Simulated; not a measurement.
# Sm2S2, PBE: a self-consistent calculation at fixed positions

Program: an electronic-structure code (development build), plane waves with its own PAW datasets. The cell is a known structure type with other elements put in, at an estimated volume. It was generated, and needn't be a real material.

## Input

Lengths are in Å, energies in eV and positions fractional. Keys for the starting density, mixing and convergence are left out.

```yaml
crystal:
  lattice:
    - [5.9273011, 2.96365055, 2.96365055]
    - [2.96365055, 5.9273011, 2.96365055]
    - [2.96365055, 2.96365055, 5.9273011]
  atoms:
    - { symbol: Sm, position: [0.0, 0.0, 0.0], spin: 6.0 }
    - { symbol: Sm, position: [0.5, 0.5, 0.5], spin: 6.0 }
    - { symbol: S, position: [0.25, 0.25, 0.25] }
    - { symbol: S, position: [0.75, 0.75, 0.75] }
kpoints:
  mp_grid: { grid: [5, 5, 5], shift: [0.0, 0.0, 0.0] }
magnetization:
  spin_polarized: true
scf:
  occupations: { method: fermi_dirac, width: 0.023 }
hamiltonian:
  pseudopotentials: { kind: paw }
  xc: pbe
basis:
  ecutwfc: 420
```

## Result

- Free energy: -18301.7765 eV per cell, -4575.4441 eV per atom (its zero depends on the PAW datasets)
- Energy extrapolated to zero smearing: -18301.7616 eV per cell
- Valence electrons: 44
- k-points at the start of the run: 19
- Spin: collinear
- Total spin moment of the cell: about 11.8 μB

Electrons near each atom are the smooth valence density's integral over a sphere (radii in Å: Sm 1.40, S 1.32). The spheres may overlap, only waves up to 11 Å⁻¹ are summed, and the values aren't ionic charges. The spin moments are the program's own, from other spheres that don't overlap.

| Atom | Electrons | Spin moment, μB |
|---|---|---|
| Sm 1 | 13.72 | 5.66 |
| Sm 2 | 13.72 | 5.66 |
| S 3 | 5.37 | -0.06 |
| S 4 | 5.37 | -0.06 |

Long-wave Fourier components of the smooth valence density, as its integral over the cell times exp(-iG·r), in electrons:

| h k l | d, Å | Re | Im |
|---|---|---|---|
| 0 1 1 | 3.422 | 13.1 | 0.00 |
| 1 0 1 | 3.422 | 13.1 | 0.00 |
| 1 1 0 | 3.422 | 13.1 | 0.00 |
| 2 2 2 | 3.422 | 13.1 | 0.00 |
| 1 2 1 | 2.964 | 22.6 | 0.00 |
| 2 1 1 | 2.964 | 22.6 | 0.00 |
| 1 1 2 | 2.964 | 22.6 | 0.00 |
| 1 -1 0 | 2.096 | 13.2 | 0.00 |
| 3 2 3 | 2.096 | 13.2 | 0.00 |
| 2 3 3 | 2.096 | 13.2 | 0.00 |
| 3 3 2 | 2.096 | 13.2 | 0.00 |
| 0 1 -1 | 2.096 | 13.2 | 0.00 |
| 1 0 -1 | 2.096 | 13.2 | 0.00 |
| 3 1 2 | 1.787 | 7.72 | 0.00 |

This state isn't known to be the ground state. An open f shell has many self-consistent states, and a run often ends in a higher one.
